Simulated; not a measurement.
# Bi4Pr2Au2, PBE: a self-consistent calculation at fixed positions

Program: an electronic-structure code (development build), plane waves with its own PAW datasets. The cell is strained, with displaced atoms. It was generated, and needn't be a real material.

## Input

Lengths are in Å, energies in eV and positions fractional. Keys for the starting density, mixing and convergence are left out.

```yaml
crystal:
  lattice:
    - [4.392414, 0.236737, 0.003503]
    - [0.236737, 4.616689, 0.174619]
    - [0.007477, 0.372715, 9.665754]
  atoms:
    - { symbol: Bi, position: [0.256111, 0.264, 0.839132] }
    - { symbol: Bi, position: [0.772371, 0.775624, 0.198463] }
    - { symbol: Pr, position: [0.751015, 0.755037, 0.751387], spin: 2.0 }
    - { symbol: Pr, position: [0.238197, 0.223192, 0.247758], spin: -2.0 }
    - { symbol: Bi, position: [0.775408, 0.232859, 0.509331] }
    - { symbol: Bi, position: [0.296673, 0.728792, 0.494473] }
    - { symbol: Au, position: [0.741663, 0.294345, 0.978826] }
    - { symbol: Au, position: [0.295925, 0.773446, 0.006824] }
kpoints:
  mp_grid: { grid: [4, 4, 2], shift: [0.0, 0.5, 0.5] }
magnetization:
  spin_polarized: true
scf:
  occupations: { method: fermi_dirac }
hamiltonian:
  pseudopotentials: { kind: paw }
  xc: pbe
basis:
  ecutwfc: 420
```

## Result

- Free energy: -89756.6204 eV per cell, -11219.5776 eV per atom (its zero depends on the PAW datasets)
- Energy extrapolated to zero smearing: -89756.4470 eV per cell
- Valence electrons: 124
- k-points at the start of the run: 16
- Spin: collinear
- Total spin moment of the cell: about 0.1 μB

Electrons near each atom are the smooth valence density's integral over a sphere (radii in Å: Bi 1.40, Pr 1.40, Au 1.40). The spheres may overlap, only waves up to 11 Å⁻¹ are summed, and the values aren't ionic charges. The spin moments are the program's own, from other spheres that don't overlap.

| Atom | Electrons | Spin moment, μB |
|---|---|---|
| Bi 1 | 13.18 | -0.01 |
| Bi 2 | 13.01 | 0.01 |
| Pr 3 | 10.55 | 2.11 |
| Pr 4 | 10.55 | -2.08 |
| Bi 5 | 12.98 | 0.01 |
| Bi 6 | 12.98 | 0.00 |
| Au 7 | 18.08 | 0.00 |
| Au 8 | 17.99 | 0.00 |

Long-wave Fourier components of the smooth valence density, as its integral over the cell times exp(-iG·r), in electrons:

| h k l | d, Å | Re | Im |
|---|---|---|---|
| 0 0 1 | 9.645 | 20.2 | 0.54 |
| 0 0 2 | 4.822 | 21.1 | 5.48 |
| 0 1 0 | 4.587 | 0.32 | 0.42 |
| 1 0 0 | 4.375 | -4.65 | 0.85 |
| 0 1 1 | 4.271 | 4.46 | -5.84 |
| 0 1 -1 | 4.025 | -7.49 | 2.25 |
| 1 0 -1 | 3.990 | -2.41 | -0.09 |
| 1 0 1 | 3.977 | -4.03 | -4.02 |
| 0 1 2 | 3.458 | 12.0 | -5.47 |
| 1 1 0 | 3.346 | 11.6 | -7.78 |
| 1 0 -2 | 3.247 | -16.4 | -1.51 |
| 1 0 2 | 3.233 | 3.10 | -3.93 |
| 0 0 3 | 3.215 | -8.88 | 9.60 |
| 1 1 1 | 3.213 | -0.95 | -3.19 |

This state isn't known to be the ground state. An open f shell has many self-consistent states, and a run often ends in a higher one.
